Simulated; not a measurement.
# Si2ThOs2, PBE with spin-orbit coupling: a self-consistent calculation at fixed positions

Program: an electronic-structure code (development build), plane waves with its own PAW datasets. The cell is strained, with displaced atoms. It was generated, and needn't be a real material.

## Input

Lengths are in Å, energies in eV and positions fractional. Keys for the starting density, mixing and convergence are left out.

```yaml
crystal:
  lattice:
    - [-0.03268, 4.207067, -0.012297]
    - [4.203688, -0.03268, 0.023661]
    - [2.057803, 2.10159, -4.901456]
  atoms:
    - { symbol: Si, position: [0.376437, 0.340474, 0.282267] }
    - { symbol: Si, position: [0.623871, 0.588409, 0.749109] }
    - { symbol: Th, position: [0.001955, 0.022468, 0.991366] }
    - { symbol: Os, position: [0.779791, 0.235528, 0.502986], spin: 2, spin_axis: [0.35999, 0.36765, -0.85746] }
    - { symbol: Os, position: [0.268912, 0.695, 0.496889], spin: 2, spin_axis: [0.35999, 0.36765, -0.85746] }
kpoints:
  mp_grid: { grid: [5, 5, 4], shift: [0.0, 0.5, 0.0] }
magnetization:
  noncollinear: true
  spin_orbit: true
scf:
  occupations: { method: methfessel_paxton, width: 0.0597 }
hamiltonian:
  pseudopotentials: { kind: paw_fr }
  xc: pbe
basis:
  ecutwfc: 420
```

## Result

- Free energy: -37409.2856 eV per cell, -7481.8571 eV per atom (its zero depends on the PAW datasets)
- Energy extrapolated to zero smearing: -37409.2856 eV per cell
- Valence electrons: 52
- k-points at the start of the run: 100
- Spin: spinor wavefunctions, with every site's spin moment under 0.01 μB

Electrons near each atom are the smooth valence density's integral over a sphere (radii in Å: Si 1.40, Th 1.40, Os 1.40). The spheres may overlap, only waves up to 11 Å⁻¹ are summed, and the values aren't ionic charges.

| Atom | Electrons |
|---|---|
| Si 1 | 4.33 |
| Si 2 | 4.03 |
| Th 3 | 8.56 |
| Os 4 | 15.21 |
| Os 5 | 15.24 |

Long-wave Fourier components of the smooth valence density, as its integral over the cell times exp(-iG·r), in electrons:

| h k l | d, Å | Re | Im |
|---|---|---|---|
| 0 0 1 | 4.907 | -18.6 | 0.45 |
| 0 1 0 | 3.879 | 0.35 | -2.10 |
| 1 0 1 | 3.874 | 2.32 | 0.69 |
| 1 0 0 | 3.858 | 3.92 | -0.18 |
| 0 1 1 | 3.848 | 6.73 | -0.10 |
| 1 -1 0 | 2.997 | -11.0 | 6.68 |
| 1 1 1 | 2.950 | -11.9 | -1.27 |
| 0 1 -1 | 2.596 | 5.26 | 0.15 |
| 1 0 2 | 2.590 | 4.86 | -0.13 |
| 1 0 -1 | 2.575 | 3.40 | -0.03 |
| 1 -1 1 | 2.571 | 16.5 | -5.02 |
| 0 1 2 | 2.568 | 1.24 | -0.61 |
| 1 -1 -1 | 2.544 | 16.2 | -5.21 |
| 1 1 0 | 2.533 | 17.1 | 0.59 |

This state isn't known to be the ground state.
